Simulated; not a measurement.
# TbGe2Co2, r2SCAN: a self-consistent calculation at fixed positions

Program: an electronic-structure code (development build), plane waves with its own PAW datasets. The cell matches entry 1006161 of the Crystallography Open Database, at 0.971 times its volume per atom.

## Input

Lengths are in Å, energies in eV and positions fractional. Keys for the starting density, mixing and convergence are left out.

```yaml
crystal:
  lattice:
    - [-1.97013273, 1.97013273, 5.00232496]
    - [1.97013273, -1.97013273, 5.00232496]
    - [1.97013273, 1.97013273, -5.00232496]
  atoms:
    - { symbol: Tb, position: [0.0, 0.0, 0.0], spin: 6.0 }
    - { symbol: Ge, position: [0.3725, 0.3725, 0.0] }
    - { symbol: Ge, position: [0.6275, 0.6275, 0.0] }
    - { symbol: Co, position: [0.75, 0.25, 0.5], spin: 3.0 }
    - { symbol: Co, position: [0.25, 0.75, 0.5], spin: 3.0 }
kpoints:
  mp_grid: { grid: [5, 5, 6], shift: [0.0, 0.0, 0.5] }
magnetization:
  spin_polarized: true
scf:
  occupations: { method: fermi_dirac, width: 0.02 }
hamiltonian:
  pseudopotentials: { kind: paw }
  xc: r2scan
basis:
  ecutwfc: 500
```

## Result

- Free energy: -28828.5160 eV per cell, -5765.7032 eV per atom (its zero depends on the PAW datasets)
- Energy extrapolated to zero smearing: -28828.5144 eV per cell
- Valence electrons: 81
- k-points at the start of the run: 75 (the crystal's symmetry wasn't imposed)
- Spin: collinear
- Total spin moment of the cell: about 6.1 μB

Electrons near each atom are the smooth valence density's integral over a sphere (radii in Å: Tb 1.40, Ge 1.40, Co 1.39). The spheres may overlap, only waves up to 11 Å⁻¹ are summed, and the values aren't ionic charges. The spin moments are the program's own, from other spheres that don't overlap.

| Atom | Electrons | Spin moment, μB |
|---|---|---|
| Tb 1 | 16.76 | 6.02 |
| Ge 2 | 13.43 | -0.01 |
| Ge 3 | 13.43 | -0.01 |
| Co 4 | 16.95 | -0.69 |
| Co 5 | 16.95 | 0.72 |

Long-wave Fourier components of the smooth valence density, as its integral over the cell times exp(-iG·r), in electrons:

| h k l | d, Å | Re | Im |
|---|---|---|---|
| 1 1 -1 | 5.002 | -15.7 | 0.00 |
| 0 1 0 | 3.666 | -1.76 | 0.00 |
| 0 1 -1 | 3.666 | -1.76 | 0.00 |
| 1 0 0 | 3.666 | -1.76 | 0.00 |
| 1 0 -1 | 3.666 | -1.77 | 0.00 |
| 0 0 1 | 2.786 | 5.00 | 0.00 |
| 1 -1 0 | 2.786 | 5.00 | 0.00 |
| 1 2 -2 | 2.546 | 22.9 | 0.00 |
| 1 2 -1 | 2.546 | 22.9 | 0.00 |
| 2 1 -2 | 2.546 | 22.9 | 0.00 |
| 2 1 -1 | 2.546 | 22.9 | 0.00 |
| 2 2 -2 | 2.501 | 15.0 | 0.00 |
| 0 2 -1 | 2.434 | 31.2 | 0.00 |
| 1 1 0 | 2.434 | 31.2 | 0.00 |

This state isn't known to be the ground state. An open f shell has many self-consistent states, and a run often ends in a higher one.
